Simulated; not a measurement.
# Te2Mo2O8, r2SCAN: a self-consistent calculation at fixed positions

Program: an electronic-structure code (development build), plane waves with its own PAW datasets. The cell is a known structure type with other elements put in, at an estimated volume. It was generated, and needn't be a real material.

## Input

Lengths are in Å, energies in eV and positions fractional. Keys for the starting density, mixing and convergence are left out.

```yaml
crystal:
  lattice:
    - [0.0, 5.44635349, 0.0]
    - [5.44635349, 0.0, 0.0]
    - [2.72317675, 2.72317675, -6.07013977]
  atoms:
    - { symbol: Te, position: [0.875, 0.625, 0.75] }
    - { symbol: Te, position: [0.125, 0.375, 0.25] }
    - { symbol: Mo, position: [0.375, 0.125, 0.75] }
    - { symbol: Mo, position: [0.625, 0.875, 0.25] }
    - { symbol: O, position: [0.1573, 0.2791, 0.9122] }
    - { symbol: O, position: [0.7791, 0.9305, 0.4122] }
    - { symbol: O, position: [0.4305, 0.8087, 0.9122] }
    - { symbol: O, position: [0.3087, 0.6573, 0.4122] }
    - { symbol: O, position: [0.8427, 0.7209, 0.0878] }
    - { symbol: O, position: [0.2209, 0.0695, 0.5878] }
    - { symbol: O, position: [0.5695, 0.1913, 0.0878] }
    - { symbol: O, position: [0.6913, 0.3427, 0.5878] }
kpoints:
  mp_grid: { grid: [4, 4, 3], shift: [0.0, 0.0, 0.5] }
magnetization:
  spin_polarized: false
scf:
  occupations: { method: gaussian, width: 0.0388 }
  lower_state_search: "off"
hamiltonian:
  pseudopotentials: { kind: paw }
  xc: r2scan
basis:
  ecutwfc: 500
```

## Result

- Free energy: -28466.4139 eV per cell, -2372.2012 eV per atom (its zero depends on the PAW datasets)
- Energy extrapolated to zero smearing: -28466.4095 eV per cell
- Valence electrons: 108
- k-points at the start of the run: 26
- Spin: not polarised

Electrons near each atom are the smooth valence density's integral over a sphere (radii in Å: Te 1.40, Mo 1.40, O 0.95). The spheres may overlap, only waves up to 11 Å⁻¹ are summed, and the values aren't ionic charges.

| Atom | Electrons |
|---|---|
| Te 1 | 13.58 |
| Te 2 | 13.58 |
| Mo 3 | 14.29 |
| Mo 4 | 14.29 |
| O 5 | 5.70 |
| O 6 | 5.70 |
| O 7 | 5.70 |
| O 8 | 5.70 |
| O 9 | 5.70 |
| O 10 | 5.70 |
| O 11 | 5.70 |
| O 12 | 5.70 |

Long-wave Fourier components of the smooth valence density, as its integral over the cell times exp(-iG·r), in electrons:

| h k l | d, Å | Re | Im |
|---|---|---|---|
| 0 1 1 | 4.969 | 3.16 | 0.00 |
| 1 0 1 | 4.969 | 3.16 | 0.00 |
| 0 1 0 | 4.969 | 3.16 | 0.00 |
| 1 0 0 | 4.969 | -3.16 | 0.00 |
| 1 1 2 | 3.252 | 37.0 | 0.00 |
| 1 -1 1 | 3.252 | 37.0 | 0.00 |
| 1 -1 -1 | 3.252 | -37.0 | 0.00 |
| 1 1 0 | 3.252 | -37.0 | 0.00 |
| 0 1 2 | 3.248 | -5.29 | 0.00 |
| 1 0 2 | 3.248 | 5.29 | 0.00 |
| 0 1 -1 | 3.248 | -5.29 | 0.00 |
| 1 0 -1 | 3.248 | -5.29 | 0.00 |
| 0 0 2 | 3.035 | -17.9 | 0.00 |
| 0 2 1 | 2.723 | 11.8 | 0.00 |

This state isn't known to be the ground state.
